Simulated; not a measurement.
# Mn2Bi2, PBE: a self-consistent calculation at fixed positions

Program: an electronic-structure code (development build), plane waves with its own PAW datasets. The cell matches entry 9008899 of the Crystallography Open Database, at 1.042 times its volume per atom.

## Input

Lengths are in Å, energies in eV and positions fractional. Keys for the starting density, mixing and convergence are left out.

```yaml
crystal:
  lattice:
    - [4.359052, 0.0, 0.0]
    - [-2.179526, 3.775051, 0.0]
    - [0.0, 0.0, 6.204046]
  atoms:
    - { symbol: Mn, position: [0.0, 0.0, 0.0] }
    - { symbol: Mn, position: [0.0, 0.0, 0.5] }
    - { symbol: Bi, position: [0.33333, 0.66667, 0.25] }
    - { symbol: Bi, position: [0.66666, 0.33333, 0.75] }
kpoints:
  mp_grid: { grid: [5, 5, 3], shift: [0.0, 0.0, 0.5] }
magnetization:
  spin_polarized: false
scf:
  occupations: { method: fermi_dirac }
  lower_state_search: "off"
hamiltonian:
  pseudopotentials: { kind: paw }
  xc: pbe
basis:
  ecutwfc: 420
```

## Result

- Free energy: -32586.7272 eV per cell, -8146.6818 eV per atom (its zero depends on the PAW datasets)
- Energy extrapolated to zero smearing: -32586.5034 eV per cell
- Valence electrons: 60
- k-points at the start of the run: 10
- Spin: not polarised

Electrons near each atom are the smooth valence density's integral over a sphere (radii in Å: Mn 1.40, Bi 1.40). The spheres may overlap, only waves up to 11 Å⁻¹ are summed, and the values aren't ionic charges.

| Atom | Electrons |
|---|---|
| Mn 1 | 14.09 |
| Mn 2 | 14.09 |
| Bi 3 | 12.79 |
| Bi 4 | 12.79 |

Long-wave Fourier components of the smooth valence density, as its integral over the cell times exp(-iG·r), in electrons:

| h k l | d, Å | Re | Im |
|---|---|---|---|
| 0 1 0 | 3.775 | 13.7 | 0.00 |
| 1 0 0 | 3.775 | 13.7 | 0.00 |
| 1 -1 0 | 3.775 | 13.7 | 0.00 |
| 0 1 1 | 3.225 | 14.6 | 0.00 |
| 0 1 -1 | 3.225 | -14.6 | 0.00 |
| 1 0 1 | 3.225 | -14.6 | 0.00 |
| 1 0 -1 | 3.225 | 14.6 | 0.00 |
| 1 -1 1 | 3.225 | 14.6 | 0.00 |
| 1 -1 -1 | 3.225 | -14.6 | 0.00 |
| 0 0 2 | 3.102 | 4.81 | 0.00 |
| 0 1 2 | 2.397 | 23.6 | 0.00 |
| 0 1 -2 | 2.397 | 23.6 | 0.00 |
| 1 0 2 | 2.397 | 23.6 | 0.00 |
| 1 0 -2 | 2.397 | 23.6 | 0.00 |

This state isn't known to be the ground state.
